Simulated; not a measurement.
# Bi4Se3Te2, r2SCAN: a self-consistent calculation at fixed positions

Program: an electronic-structure code (development build), plane waves with its own PAW datasets. The cell is a crystal's, with a point defect. It was generated, and needn't be a real material.

## Input

Lengths are in Å, energies in eV and positions fractional. Keys for the starting density, mixing and convergence are left out.

```yaml
crystal:
  lattice:
    - [6.324808, 3.742592, 0.052627]
    - [-2.056375, 3.652708, 0.023415]
    - [-2.048409, 1.284944, 9.764742]
  atoms:
    - { symbol: Bi, position: [0.20575, 0.399847, 0.196752] }
    - { symbol: Bi, position: [0.710021, 0.86762, 0.186088] }
    - { symbol: Bi, position: [0.30627, 0.100284, 0.804594] }
    - { symbol: Bi, position: [0.798365, 0.609724, 0.798354] }
    - { symbol: Se, position: [0.098581, 0.645978, 0.642468] }
    - { symbol: Se, position: [0.604273, 0.186813, 0.634258] }
    - { symbol: Se, position: [0.390783, 0.819187, 0.35947] }
    - { symbol: Te, position: [0.003351, 0.977124, 0.002382] }
    - { symbol: Te, position: [0.509953, 0.486936, 0.002818] }
kpoints:
  mp_grid: { grid: [3, 5, 2], shift: [0.0, 0.0, 0.0] }
magnetization:
  spin_polarized: false
scf:
  occupations: { method: fermi_dirac }
  lower_state_search: "off"
hamiltonian:
  pseudopotentials: { kind: paw }
  xc: r2scan
basis:
  ecutwfc: 500
```

## Result

- Free energy: -80069.1104 eV per cell, -8896.5678 eV per atom (its zero depends on the PAW datasets)
- Energy extrapolated to zero smearing: -80069.0791 eV per cell
- Valence electrons: 140
- k-points at the start of the run: 16
- Spin: not polarised

Electrons near each atom are the smooth valence density's integral over a sphere (radii in Å: Bi 1.40, Se 1.40, Te 1.40). The spheres may overlap, only waves up to 11 Å⁻¹ are summed, and the values aren't ionic charges.

| Atom | Electrons |
|---|---|
| Bi 1 | 12.69 |
| Bi 2 | 12.70 |
| Bi 3 | 12.68 |
| Bi 4 | 12.68 |
| Se 5 | 14.90 |
| Se 6 | 14.87 |
| Se 7 | 14.88 |
| Te 8 | 14.22 |
| Te 9 | 14.19 |

Long-wave Fourier components of the smooth valence density, as its integral over the cell times exp(-iG·r), in electrons:

| h k l | d, Å | Re | Im |
|---|---|---|---|
| 0 0 1 | 9.761 | 19.3 | 11.5 |
| 1 0 0 | 7.303 | -11.4 | -8.09 |
| 1 0 -1 | 6.184 | 14.6 | -2.22 |
| 1 0 1 | 5.560 | -0.60 | 14.3 |
| 0 0 2 | 4.880 | -16.4 | -15.8 |
| 1 0 -2 | 4.282 | -9.52 | 13.4 |
| 0 1 1 | 4.106 | 9.11 | -9.07 |
| 0 1 0 | 4.088 | 1.50 | 12.7 |
| 1 0 2 | 3.865 | 10.4 | -6.98 |
| 2 0 0 | 3.651 | 0.20 | -11.2 |
| 1 1 0 | 3.638 | -3.87 | 13.5 |
| 1 -1 -1 | 3.581 | 4.16 | 10.6 |
| 1 1 1 | 3.578 | -0.90 | -6.89 |
| 2 0 -1 | 3.551 | -2.40 | 1.60 |

This state isn't known to be the ground state.
